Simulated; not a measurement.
# SrPb3, PBE: a self-consistent calculation at fixed positions

Program: an electronic-structure code (development build), plane waves with its own PAW datasets. The cell is a known structure type with other elements put in, at an estimated volume. It was generated, and needn't be a real material.

## Input

Lengths are in Å, energies in eV and positions fractional. Keys for the starting density, mixing and convergence are left out.

```yaml
crystal:
  lattice:
    - [4.855321, 0.0, 0.0]
    - [0.0, 4.855321, 0.0]
    - [0.0, 0.0, 4.855321]
  atoms:
    - { symbol: Sr, position: [0.0, 0.0, 0.0] }
    - { symbol: Pb, position: [0.0, 0.5, 0.5] }
    - { symbol: Pb, position: [0.5, 0.0, 0.5] }
    - { symbol: Pb, position: [0.5, 0.5, 0.0] }
kpoints:
  mp_grid: { grid: [4, 4, 4], shift: [0.0, 0.0, 0.0] }
magnetization:
  spin_polarized: false
scf:
  occupations: { method: fermi_dirac }
  lower_state_search: "off"
hamiltonian:
  pseudopotentials: { kind: paw }
  xc: pbe
basis:
  ecutwfc: 420
```

## Result

- Free energy: -39264.5430 eV per cell, -9816.1358 eV per atom (its zero depends on the PAW datasets)
- Energy extrapolated to zero smearing: -39264.4974 eV per cell
- Valence electrons: 52
- k-points at the start of the run: 10
- Spin: not polarised

Electrons near each atom are the smooth valence density's integral over a sphere (radii in Å: Sr 1.40, Pb 1.40). The spheres may overlap, only waves up to 11 Å⁻¹ are summed, and the values aren't ionic charges.

| Atom | Electrons |
|---|---|
| Sr 1 | 8.13 |
| Pb 2 | 12.06 |
| Pb 3 | 12.06 |
| Pb 4 | 12.06 |

Long-wave Fourier components of the smooth valence density, as its integral over the cell times exp(-iG·r), in electrons:

| h k l | d, Å | Re | Im |
|---|---|---|---|
| 0 0 1 | 4.855 | -3.66 | 0.00 |
| 0 1 0 | 4.855 | -3.66 | 0.00 |
| 1 0 0 | 4.855 | -3.66 | 0.00 |
| 0 1 1 | 3.433 | -3.21 | 0.00 |
| 0 1 -1 | 3.433 | -3.21 | 0.00 |
| 1 0 1 | 3.433 | -3.21 | 0.00 |
| 1 0 -1 | 3.433 | -3.21 | 0.00 |
| 1 1 0 | 3.433 | -3.21 | 0.00 |
| 1 -1 0 | 3.433 | -3.21 | 0.00 |
| 1 1 1 | 2.803 | 25.0 | 0.00 |
| 1 1 -1 | 2.803 | 25.0 | 0.00 |
| 1 -1 1 | 2.803 | 25.0 | 0.00 |
| 1 -1 -1 | 2.803 | 25.0 | 0.00 |
| 0 0 2 | 2.428 | 20.7 | 0.00 |

This state isn't known to be the ground state.
